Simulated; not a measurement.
# Cd2Au2S4Cs2, PBE: a self-consistent calculation at fixed positions

Program: an electronic-structure code (development build), plane waves with its own PAW datasets. The cell is strained, with displaced atoms. It was generated, and needn't be a real material.

## Input

Lengths are in Å, energies in eV and positions fractional. Keys for the starting density, mixing and convergence are left out.

```yaml
crystal:
  lattice:
    - [6.813583, 0.087893, -0.21078]
    - [3.312968, -7.087261, -0.206584]
    - [0.193286, -0.086929, -6.310425]
  atoms:
    - { symbol: Cd, position: [0.759818, 0.998834, 0.504954] }
    - { symbol: Cd, position: [0.246264, 0.000108, 0.51694] }
    - { symbol: Au, position: [0.496962, 0.996173, 0.998452] }
    - { symbol: Au, position: [0.994642, 0.991048, 0.002887] }
    - { symbol: S, position: [0.594208, 0.792417, 0.699382] }
    - { symbol: S, position: [0.890321, 0.226101, 0.699622] }
    - { symbol: S, position: [0.397587, 0.217139, 0.283719] }
    - { symbol: S, position: [0.126622, 0.783061, 0.287794] }
    - { symbol: Cs, position: [0.258632, 0.502701, 0.771395] }
    - { symbol: Cs, position: [0.742566, 0.514147, 0.231694] }
kpoints:
  mp_grid: { grid: [3, 3, 3], shift: [0.5, 0.5, 0.5] }
magnetization:
  spin_polarized: false
scf:
  occupations: { method: cold, width: 0.0314 }
  lower_state_search: "off"
hamiltonian:
  pseudopotentials: { kind: paw }
  xc: pbe
basis:
  ecutwfc: 420
```

## Result

- Free energy: -57764.4384 eV per cell, -5776.4438 eV per atom (its zero depends on the PAW datasets)
- Energy extrapolated to zero smearing: -57764.4384 eV per cell
- Valence electrons: 120
- k-points at the start of the run: 14
- Spin: not polarised

Electrons near each atom are the smooth valence density's integral over a sphere (radii in Å: Cd 1.40, Au 1.40, S 1.32, Cs 1.40). The spheres may overlap, only waves up to 11 Å⁻¹ are summed, and the values aren't ionic charges.

| Atom | Electrons |
|---|---|
| Cd 1 | 18.64 |
| Cd 2 | 18.69 |
| Au 3 | 17.80 |
| Au 4 | 17.82 |
| S 5 | 5.33 |
| S 6 | 5.26 |
| S 7 | 5.26 |
| S 8 | 5.33 |
| Cs 9 | 6.68 |
| Cs 10 | 6.68 |

Long-wave Fourier components of the smooth valence density, as its integral over the cell times exp(-iG·r), in electrons:

| h k l | d, Å | Re | Im |
|---|---|---|---|
| 0 1 0 | 7.127 | 61.5 | 2.11 |
| 0 0 1 | 6.299 | -5.79 | 2.01 |
| 1 0 0 | 6.205 | 0.03 | -0.41 |
| 1 1 0 | 6.075 | 1.90 | 0.14 |
| 0 1 1 | 4.790 | -4.18 | 3.27 |
| 0 1 -1 | 4.653 | -5.13 | -0.99 |
| 1 1 1 | 4.529 | -0.23 | 1.23 |
| 1 0 1 | 4.521 | -0.06 | -0.45 |
| 1 0 -1 | 4.327 | -2.64 | -0.09 |
| 1 1 -1 | 4.232 | -2.68 | 1.49 |
| 1 -1 0 | 3.946 | 0.99 | 0.00 |
| 1 2 0 | 3.846 | 1.23 | 1.31 |
| 0 2 0 | 3.564 | 51.8 | 2.24 |
| 2 1 0 | 3.401 | 16.9 | 2.24 |

This state isn't known to be the ground state.
